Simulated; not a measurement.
# As2Ni2La2, a composed functional: a self-consistent calculation at fixed positions

Program: an electronic-structure code (development build), plane waves with its own PAW datasets. The cell is a known structure type with other elements put in, then strained and with its atoms displaced. It was generated, and needn't be a real material.

## Input

Lengths are in Å, energies in eV and positions fractional. Keys for the starting density, mixing and convergence are left out.

```yaml
crystal:
  lattice:
    - [-0.001853, 4.241233, -0.000701]
    - [4.2374, -0.001853, 0.001037]
    - [2.115922, 2.120941, -7.571451]
  atoms:
    - { symbol: As, position: [0.982428, 0.992515, 0.976809] }
    - { symbol: As, position: [0.746662, 0.217958, 0.498019] }
    - { symbol: Ni, position: [0.167214, 0.166069, 0.695962], spin: 2.0 }
    - { symbol: Ni, position: [0.941604, 0.36494, 0.140958], spin: 2.0 }
    - { symbol: La, position: [0.554341, 0.59769, 0.850636] }
    - { symbol: La, position: [0.344505, 0.827146, 0.326164] }
kpoints:
  mp_grid: { grid: [3, 3, 1], shift: [0, 0, 0] }
magnetization:
  spin_polarized: true
scf:
  occupations: { method: fermi_dirac, width: 0.0229 }
hamiltonian:
  pseudopotentials: { kind: paw }
  xc:
    exchange: pbe
    correlation: pbe
    exx: [{ coeff: 0.182, omega: 0.595 }, { coeff: 0.069 }]
basis:
  ecutwfc: 420
```

## Result

The hybrid ran on the mesh above. Its free energy and density were then corrected to a 5×5×3 mesh, by adding the change that a PBE run showed between the two meshes.

- Free energy: -33902.1591 eV per cell, -5650.3598 eV per atom (its zero depends on the PAW datasets)
- Valence electrons: 88
- k-points at the start of the run: 5
- Spin: collinear, with every site's spin moment under 0.01 μB

Electrons near each atom are the smooth valence density's integral over a sphere (radii in Å: As 1.40, Ni 1.38, La 1.40). The spheres may overlap, only waves up to 11 Å⁻¹ are summed, and the values aren't ionic charges.

| Atom | Electrons |
|---|---|
| As 1 | 14.48 |
| As 2 | 14.09 |
| Ni 3 | 17.83 |
| Ni 4 | 17.69 |
| La 5 | 8.18 |
| La 6 | 8.09 |

Long-wave Fourier components of the smooth valence density, as the integral over the cell of the density times exp(-iG·r), in electrons:

| h k l | d, Å | Re | Im |
|---|---|---|---|
| 0 0 1 | 7.572 | 6.20 | 4.04 |
| 1 0 1 | 4.084 | 27.5 | -3.06 |
| 1 0 0 | 4.084 | 24.6 | 2.50 |
| 0 1 0 | 4.081 | 9.80 | -27.2 |
| 0 1 1 | 4.080 | 1.46 | 19.4 |
| 0 0 2 | 3.786 | 3.06 | -10.7 |
| 1 0 2 | 3.248 | 2.74 | 1.53 |
| 1 0 -1 | 3.247 | 4.32 | 3.71 |
| 0 1 -1 | 3.246 | -7.62 | -2.77 |
| 0 1 2 | 3.245 | -15.3 | 4.72 |
| 1 -1 0 | 2.999 | 1.63 | 10.2 |
| 1 1 1 | 2.996 | 0.35 | -6.39 |
| 1 -1 1 | 2.789 | 15.0 | 31.9 |
| 1 -1 -1 | 2.788 | 6.22 | -25.6 |

This state isn't known to be the ground state.
